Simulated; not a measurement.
# Be2LiP2, revPBE0: a self-consistent calculation at fixed positions

Program: an electronic-structure code (development build), plane waves with its own PAW datasets. The cell is a crystal's, with a point defect. It was generated, and needn't be a real material.

## Input

Lengths are in Å, energies in eV and positions fractional. Keys for the starting density, mixing and convergence are left out.

```yaml
crystal:
  lattice:
    - [3.660141, 0.006237, 0.004233]
    - [0.006237, 3.640672, -0.005644]
    - [0.007059, -0.009413, 6.098569]
  atoms:
    - { symbol: Be, position: [0.990579, 0.958486, 0.02593] }
    - { symbol: Be, position: [0.56439, 0.496054, 0.998737] }
    - { symbol: Li, position: [0.518063, 0.017253, 0.662129] }
    - { symbol: P, position: [0.503965, 0.013281, 0.237539] }
    - { symbol: P, position: [0.022519, 0.408336, 0.771394] }
kpoints:
  mp_grid: { grid: [3, 3, 2], shift: [0, 0, 0] }
magnetization:
  spin_polarized: false
scf:
  occupations: { method: fermi_dirac, width: 0.0138 }
hamiltonian:
  pseudopotentials: { kind: paw }
  xc: revpbe0
basis:
  ecutwfc: 420
```

## Result

The hybrid ran on the mesh above. Its free energy and density were then corrected to a 5×5×3 mesh, by adding the change that a revPBE run showed between the two meshes.

- Free energy: -1909.1612 eV per cell, -381.8322 eV per atom (its zero depends on the PAW datasets)
- Valence electrons: 17
- k-points at the start of the run: 10
- Spin: not polarised

Electrons near each atom are the smooth valence density's integral over a sphere (radii in Å: Be 1.31, Li 1.40, P 1.39). The spheres may overlap, only waves up to 11 Å⁻¹ are summed, and the values aren't ionic charges.

| Atom | Electrons |
|---|---|
| Be 1 | 2.01 |
| Be 2 | 1.98 |
| Li 3 | 2.81 |
| P 4 | 4.42 |
| P 5 | 4.53 |

Long-wave Fourier components of the smooth valence density, as its integral over the cell times exp(-iG·r), in electrons:

| h k l | d, Å | Re | Im |
|---|---|---|---|
| 0 0 1 | 6.098 | 2.38 | 1.87 |
| 1 0 0 | 3.660 | -1.91 | 0.35 |
| 0 1 0 | 3.641 | 2.37 | -1.68 |
| 1 0 1 | 3.142 | 1.26 | 2.35 |
| 1 0 -1 | 3.135 | 0.97 | -1.98 |
| 0 1 -1 | 3.130 | -2.19 | 2.14 |
| 0 1 1 | 3.122 | 0.11 | -1.99 |
| 0 0 2 | 3.049 | -3.25 | -1.59 |
| 1 1 0 | 2.586 | -3.34 | -0.03 |
| 1 -1 0 | 2.577 | -3.19 | 0.52 |
| 1 1 -1 | 2.381 | 0.87 | 1.03 |
| 1 1 1 | 2.380 | 1.23 | -1.55 |
| 1 -1 1 | 2.377 | 0.50 | -1.23 |
| 1 -1 -1 | 2.370 | 1.67 | 1.13 |

This state isn't known to be the ground state.
